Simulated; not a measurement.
# PrPt5, PBE: a self-consistent calculation at fixed positions

Program: an electronic-structure code (development build), plane waves with its own PAW datasets. The cell is strained, with displaced atoms. It was generated, and needn't be a real material.

## Input

Lengths are in Å, energies in eV and positions fractional. Keys for the starting density, mixing and convergence are left out.

```yaml
crystal:
  lattice:
    - [2.712075, 4.771217, -0.035188]
    - [-2.727274, 4.779992, -0.070621]
    - [0.029052, -0.050089, 4.40312]
  atoms:
    - { symbol: Pr, position: [0.021519, 0.99362, 0.999717], spin: 2.0 }
    - { symbol: Pt, position: [0.499741, 0.482084, 0.510273], spin: 0.0 }
    - { symbol: Pt, position: [0.50157, 0.983977, 0.481764], spin: 0.0 }
    - { symbol: Pt, position: [0.972932, 0.509893, 0.494582], spin: 0.0 }
    - { symbol: Pt, position: [0.251358, 0.352654, 0.041676], spin: 0.0 }
    - { symbol: Pt, position: [0.640859, 0.664837, 0.002408], spin: 0.0 }
kpoints:
  mp_grid: { grid: [4, 4, 4], shift: [0.0, 0.0, 0.5] }
magnetization:
  spin_polarized: true
scf:
  occupations: { method: fermi_dirac }
hamiltonian:
  pseudopotentials: { kind: paw }
  xc: pbe
basis:
  ecutwfc: 420
```

## Result

- Free energy: -69552.8906 eV per cell, -11592.1484 eV per atom (its zero depends on the PAW datasets)
- Energy extrapolated to zero smearing: -69552.7321 eV per cell
- Valence electrons: 103
- k-points at the start of the run: 32
- Spin: collinear
- Total spin moment of the cell: about 2.0 μB

Electrons near each atom are the smooth valence density's integral over a sphere (radii in Å: Pr 1.40, Pt 1.40). The spheres may overlap, only waves up to 11 Å⁻¹ are summed, and the values aren't ionic charges. The spin moments are the program's own, from other spheres that don't overlap.

| Atom | Electrons | Spin moment, μB |
|---|---|---|
| Pr 1 | 10.38 | 2.00 |
| Pt 2 | 17.01 | -0.02 |
| Pt 3 | 17.08 | -0.02 |
| Pt 4 | 17.23 | -0.01 |
| Pt 5 | 17.16 | -0.03 |
| Pt 6 | 17.13 | -0.03 |

Long-wave Fourier components of the smooth valence density, as its integral over the cell times exp(-iG·r), in electrons:

| h k l | d, Å | Re | Im |
|---|---|---|---|
| 1 1 0 | 4.775 | -22.2 | -6.94 |
| 0 1 0 | 4.732 | -21.7 | 1.97 |
| 1 0 0 | 4.720 | -15.3 | -1.93 |
| 0 0 1 | 4.402 | -5.90 | -5.02 |
| 1 1 -1 | 3.273 | 3.41 | -8.74 |
| 0 1 -1 | 3.260 | 7.20 | 0.47 |
| 1 0 1 | 3.220 | 7.51 | -4.78 |
| 1 0 -1 | 3.219 | 13.1 | -5.44 |
| 1 1 1 | 3.201 | 6.08 | 1.17 |
| 0 1 1 | 3.188 | 3.02 | 0.92 |
| 1 2 0 | 2.751 | 14.5 | 0.53 |
| 2 1 0 | 2.744 | 10.5 | 6.88 |
| 1 -1 0 | 2.720 | 12.6 | 4.22 |
| 2 2 0 | 2.387 | 23.9 | 1.76 |

This state isn't known to be the ground state. An open f shell has many self-consistent states, and a run often ends in a higher one.
